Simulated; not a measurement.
# Mn4Ge4Ho4, a composed functional: a self-consistent calculation at fixed positions

Program: an electronic-structure code (development build), plane waves with its own PAW datasets. The cell matches entry 1533953 of the Crystallography Open Database, at 1.018 times its volume per atom.

## Input

Lengths are in Å, energies in eV and positions fractional. Keys for the starting density, mixing and convergence are left out.

```yaml
crystal:
  lattice:
    - [7.04823726, 0.0, 0.0]
    - [0.0, 4.11566352, 0.0]
    - [0.0, 0.0, 8.1528568]
  atoms:
    - { symbol: Mn, position: [0.134, 0.25, 0.069] }
    - { symbol: Mn, position: [0.366, 0.75, 0.569] }
    - { symbol: Mn, position: [0.634, 0.25, 0.431] }
    - { symbol: Mn, position: [0.866, 0.75, 0.931] }
    - { symbol: Ge, position: [0.262, 0.25, 0.381] }
    - { symbol: Ge, position: [0.238, 0.75, 0.881] }
    - { symbol: Ge, position: [0.762, 0.25, 0.119] }
    - { symbol: Ge, position: [0.738, 0.75, 0.619] }
    - { symbol: Ho, position: [0.033, 0.25, 0.681] }
    - { symbol: Ho, position: [0.467, 0.75, 0.181] }
    - { symbol: Ho, position: [0.533, 0.25, 0.819] }
    - { symbol: Ho, position: [0.967, 0.75, 0.319] }
kpoints:
  mp_grid: { grid: [3, 5, 3], shift: [0.5, 0.0, 0.5] }
magnetization:
  spin_polarized: false
scf:
  occupations: { method: fermi_dirac }
  lower_state_search: standard
hamiltonian:
  pseudopotentials: { kind: paw }
  xc: { exchange: r2scan, correlation: pbe }
basis:
  ecutwfc: 500
```

## Result

- Free energy: -78127.1458 eV per cell, -6510.5955 eV per atom (its zero depends on the PAW datasets)
- Energy extrapolated to zero smearing: -78126.2598 eV per cell
- Valence electrons: 200
- k-points at the start of the run: 12
- Spin: not polarised

Electrons near each atom are the smooth valence density's integral over a sphere (radii in Å: Mn 1.40, Ge 1.40, Ho 1.40). The spheres may overlap, only waves up to 11 Å⁻¹ are summed, and the values aren't ionic charges.

| Atom | Electrons |
|---|---|
| Mn 1 | 14.30 |
| Mn 2 | 14.30 |
| Mn 3 | 14.30 |
| Mn 4 | 14.30 |
| Ge 5 | 13.11 |
| Ge 6 | 13.11 |
| Ge 7 | 13.11 |
| Ge 8 | 13.11 |
| Ho 9 | 18.88 |
| Ho 10 | 18.88 |
| Ho 11 | 18.88 |
| Ho 12 | 18.88 |

Long-wave Fourier components of the smooth valence density, as its integral over the cell times exp(-iG·r), in electrons:

| h k l | d, Å | Re | Im |
|---|---|---|---|
| 1 0 1 | 5.332 | 5.36 | 0.00 |
| 1 0 -1 | 5.332 | 5.36 | 0.00 |
| 0 0 2 | 4.076 | -6.74 | 0.00 |
| 0 1 1 | 3.674 | 6.40 | 0.00 |
| 0 1 -1 | 3.674 | -6.40 | 0.00 |
| 1 0 2 | 3.529 | 6.81 | 0.00 |
| 1 0 -2 | 3.529 | -6.81 | 0.00 |
| 2 0 0 | 3.524 | 7.54 | 0.00 |
| 1 1 1 | 3.258 | 5.07 | 0.00 |
| 1 1 -1 | 3.258 | 5.07 | 0.00 |
| 1 -1 1 | 3.258 | -5.07 | 0.00 |
| 1 -1 -1 | 3.258 | -5.07 | 0.00 |
| 2 0 1 | 3.235 | 6.82 | 0.00 |
| 2 0 -1 | 3.235 | -6.82 | 0.00 |

This state isn't known to be the ground state.
